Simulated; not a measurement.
# Sr2Si2Hg2Cl8, PBE: a self-consistent calculation at fixed positions

Program: an electronic-structure code (development build), plane waves with its own PAW datasets. The cell is a known structure type with other elements put in, at an estimated volume. It was generated, and needn't be a real material.

## Input

Lengths are in Å, energies in eV and positions fractional. Keys for the starting density, mixing and convergence are left out.

```yaml
crystal:
  lattice:
    - [-10.911146, 0.0, 0.0]
    - [0.0, -5.409311, 3.341403]
    - [0.0, 5.409311, 3.341403]
  atoms:
    - { symbol: Sr, position: [0.0, 0.2532, 0.2532] }
    - { symbol: Sr, position: [0.5, 0.2532, 0.2532] }
    - { symbol: Si, position: [0.75, 0.5194, 0.9558] }
    - { symbol: Si, position: [0.25, 0.9558, 0.5194] }
    - { symbol: Hg, position: [0.75, 0.86097, 0.52687] }
    - { symbol: Hg, position: [0.25, 0.52687, 0.86097] }
    - { symbol: Cl, position: [0.92374, 0.72152, 0.18248] }
    - { symbol: Cl, position: [0.07626, 0.18248, 0.72152] }
    - { symbol: Cl, position: [0.57626, 0.72152, 0.18248] }
    - { symbol: Cl, position: [0.42374, 0.18248, 0.72152] }
    - { symbol: Cl, position: [0.75, 0.1446, 0.9624] }
    - { symbol: Cl, position: [0.25, 0.9624, 0.1446] }
    - { symbol: Cl, position: [0.75, 0.4286, 0.5574] }
    - { symbol: Cl, position: [0.25, 0.5574, 0.4286] }
kpoints:
  mp_grid: { grid: [2, 3, 3], shift: [0.0, 0.0, 0.0] }
magnetization:
  spin_polarized: false
scf:
  occupations: { method: fermi_dirac, width: 0.0356 }
  lower_state_search: "off"
hamiltonian:
  pseudopotentials: { kind: paw }
  xc: pbe
basis:
  ecutwfc: 420
```

## Result

- Free energy: -44633.1122 eV per cell, -3188.0794 eV per atom (its zero depends on the PAW datasets)
- Energy extrapolated to zero smearing: -44633.1122 eV per cell
- Valence electrons: 124
- k-points at the start of the run: 8
- Spin: not polarised

Electrons near each atom are the smooth valence density's integral over a sphere (radii in Å: Sr 1.40, Si 1.40, Hg 1.40, Cl 1.28). The spheres may overlap, only waves up to 11 Å⁻¹ are summed, and the values aren't ionic charges.

| Atom | Electrons |
|---|---|
| Sr 1 | 7.87 |
| Sr 2 | 7.87 |
| Si 3 | 3.09 |
| Si 4 | 3.09 |
| Hg 5 | 18.70 |
| Hg 6 | 18.70 |
| Cl 7 | 6.25 |
| Cl 8 | 6.25 |
| Cl 9 | 6.25 |
| Cl 10 | 6.25 |
| Cl 11 | 6.27 |
| Cl 12 | 6.27 |
| Cl 13 | 6.26 |
| Cl 14 | 6.26 |

Long-wave Fourier components of the smooth valence density, as its integral over the cell times exp(-iG·r), in electrons:

| h k l | d, Å | Re | Im |
|---|---|---|---|
| 0 1 0 | 5.686 | -5.09 | -0.38 |
| 0 0 1 | 5.686 | -5.09 | -0.38 |
| 2 0 0 | 5.456 | -34.8 | 0.00 |
| 0 1 -1 | 5.409 | -17.2 | 0.00 |
| 1 0 1 | 5.042 | 9.37 | -18.0 |
| 1 0 -1 | 5.042 | -9.37 | -18.0 |
| 1 1 0 | 5.042 | -9.37 | 18.0 |
| 1 -1 0 | 5.042 | 9.37 | 18.0 |
| 1 1 -1 | 4.846 | 26.4 | 0.00 |
| 1 -1 1 | 4.846 | -26.4 | 0.00 |
| 2 0 1 | 3.937 | 7.56 | -23.1 |
| 2 0 -1 | 3.937 | 7.56 | 23.1 |
| 2 1 0 | 3.937 | 7.56 | -23.1 |
| 2 -1 0 | 3.937 | 7.56 | 23.1 |

This state isn't known to be the ground state.
